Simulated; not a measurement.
# AuTm3O6, PBE: a self-consistent calculation at fixed positions

Program: an electronic-structure code (development build), plane waves with its own PAW datasets. The cell is a known structure type with other elements put in, then strained and with its atoms displaced. It was generated, and needn't be a real material.

## Input

Lengths are in Å, energies in eV and positions fractional. Keys for the starting density, mixing and convergence are left out.

```yaml
crystal:
  lattice:
    - [3.386917, 0.037582, 0.00511]
    - [-0.024497, 5.086966, -0.01469]
    - [-1.441333, -0.150418, 6.432998]
  atoms:
    - { symbol: Au, position: [0.976214, 0.990835, 0.019003] }
    - { symbol: Tm, position: [0.400898, 0.474777, 0.236964] }
    - { symbol: Tm, position: [0.608724, 0.527037, 0.760746] }
    - { symbol: O, position: [0.20807, 0.286546, 0.884332] }
    - { symbol: O, position: [0.825509, 0.705001, 0.107792] }
    - { symbol: O, position: [0.483127, 0.728369, 0.495269] }
    - { symbol: O, position: [0.542894, 0.261486, 0.541143] }
    - { symbol: O, position: [0.150689, 0.804954, 0.798682] }
    - { symbol: O, position: [0.882722, 0.208172, 0.21202] }
    - { symbol: Tm, position: [0.007186, 0.017635, 0.499808] }
kpoints:
  mp_grid: { grid: [5, 4, 3], shift: [0.5, 0.0, 0.0] }
magnetization:
  spin_polarized: false
scf:
  occupations: { method: fermi_dirac }
  lower_state_search: "off"
hamiltonian:
  pseudopotentials: { kind: paw }
  xc: pbe
basis:
  ecutwfc: 420
```

## Result

- Free energy: -55290.9787 eV per cell, -5529.0979 eV per atom (its zero depends on the PAW datasets)
- Energy extrapolated to zero smearing: -55290.4253 eV per cell
- Valence electrons: 124
- k-points at the start of the run: 31
- Spin: not polarised

Electrons near each atom are the smooth valence density's integral over a sphere (radii in Å: Au 1.40, Tm 1.40, O 0.95). The spheres may overlap, only waves up to 11 Å⁻¹ are summed, and the values aren't ionic charges.

| Atom | Electrons |
|---|---|
| Au 1 | 19.52 |
| Tm 2 | 21.36 |
| Tm 3 | 21.65 |
| O 4 | 5.74 |
| O 5 | 6.01 |
| O 6 | 5.84 |
| O 7 | 5.89 |
| O 8 | 5.83 |
| O 9 | 6.03 |
| Tm 10 | 21.36 |

Long-wave Fourier components of the smooth valence density, as its integral over the cell times exp(-iG·r), in electrons:

| h k l | d, Å | Re | Im |
|---|---|---|---|
| 0 0 1 | 6.435 | -0.42 | -0.53 |
| 0 1 0 | 5.085 | -4.21 | -1.29 |
| 0 1 -1 | 4.037 | 0.55 | 4.27 |
| 0 1 1 | 3.945 | -14.1 | 1.75 |
| 1 0 0 | 3.306 | 2.67 | 1.59 |
| 1 0 -1 | 3.241 | 14.8 | 4.37 |
| 0 0 2 | 3.217 | -1.76 | -4.71 |
| 1 1 0 | 2.773 | 47.5 | -1.46 |
| 1 -1 0 | 2.771 | 53.8 | 0.75 |
| 1 1 -1 | 2.749 | -27.7 | 6.70 |
| 0 1 -2 | 2.749 | 50.0 | 1.49 |
| 1 -1 -1 | 2.717 | -16.9 | 0.60 |
| 1 0 1 | 2.711 | -1.45 | -1.79 |
| 0 1 2 | 2.690 | 51.2 | -1.35 |

This state isn't known to be the ground state.
